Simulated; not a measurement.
# Al8, r2SCAN: a self-consistent calculation at fixed positions

Program: an electronic-structure code (development build), plane waves with its own PAW datasets. The cell is a known structure type with other elements put in, at an estimated volume. It was generated, and needn't be a real material.

## Input

Lengths are in Å, energies in eV and positions fractional. Keys for the starting density, mixing and convergence are left out.

```yaml
crystal:
  lattice:
    - [7.252136, 0.0, 0.0]
    - [0.0, 7.252136, 0.0]
    - [0.0, 0.0, 7.252136]
  atoms:
    - { symbol: Al, position: [0.0, 0.0, 0.0] }
    - { symbol: Al, position: [0.5, 0.5, 0.5] }
    - { symbol: Al, position: [0.25, 0.5, 0.0] }
    - { symbol: Al, position: [0.0, 0.75, 0.5] }
    - { symbol: Al, position: [0.75, 0.5, 0.0] }
    - { symbol: Al, position: [0.0, 0.25, 0.5] }
    - { symbol: Al, position: [0.5, 0.0, 0.75] }
    - { symbol: Al, position: [0.5, 0.0, 0.25] }
kpoints:
  mp_grid: { grid: [3, 3, 3], shift: [0.5, 0.5, 0.5] }
magnetization:
  spin_polarized: false
scf:
  occupations: { method: fermi_dirac }
  lower_state_search: "off"
hamiltonian:
  pseudopotentials: { kind: paw }
  xc: r2scan
basis:
  ecutwfc: 500
```

## Result

- Free energy: -4308.1409 eV per cell, -538.5176 eV per atom (its zero depends on the PAW datasets)
- Energy extrapolated to zero smearing: -4308.0355 eV per cell
- Valence electrons: 24
- k-points at the start of the run: 4
- Spin: not polarised

Electrons near each atom are the smooth valence density's integral over a sphere (radii in Å: Al 1.40). The spheres may overlap, only waves up to 11 Å⁻¹ are summed, and the values aren't ionic charges.

| Atom | Electrons |
|---|---|
| Al 1 | 1.45 |
| Al 2 | 1.45 |
| Al 3 | 1.46 |
| Al 4 | 1.46 |
| Al 5 | 1.46 |
| Al 6 | 1.46 |
| Al 7 | 1.46 |
| Al 8 | 1.46 |

Long-wave Fourier components of the smooth valence density, as its integral over the cell times exp(-iG·r), in electrons:

| h k l | d, Å | Re | Im |
|---|---|---|---|
| 0 0 2 | 3.626 | 3.32 | 0.00 |
| 0 2 0 | 3.626 | 3.32 | 0.00 |
| 2 0 0 | 3.626 | 3.32 | 0.00 |
| 0 1 2 | 3.243 | -2.14 | 0.00 |
| 0 1 -2 | 3.243 | -2.14 | 0.00 |
| 0 2 1 | 3.243 | 2.14 | 0.00 |
| 0 2 -1 | 3.243 | 2.14 | 0.00 |
| 1 0 2 | 3.243 | 2.14 | 0.00 |
| 1 0 -2 | 3.243 | 2.14 | 0.00 |
| 1 2 0 | 3.243 | -2.14 | 0.00 |
| 1 -2 0 | 3.243 | -2.14 | 0.00 |
| 2 0 1 | 3.243 | -2.14 | 0.00 |
| 2 0 -1 | 3.243 | -2.14 | 0.00 |
| 2 1 0 | 3.243 | 2.14 | 0.00 |

This state isn't known to be the ground state.
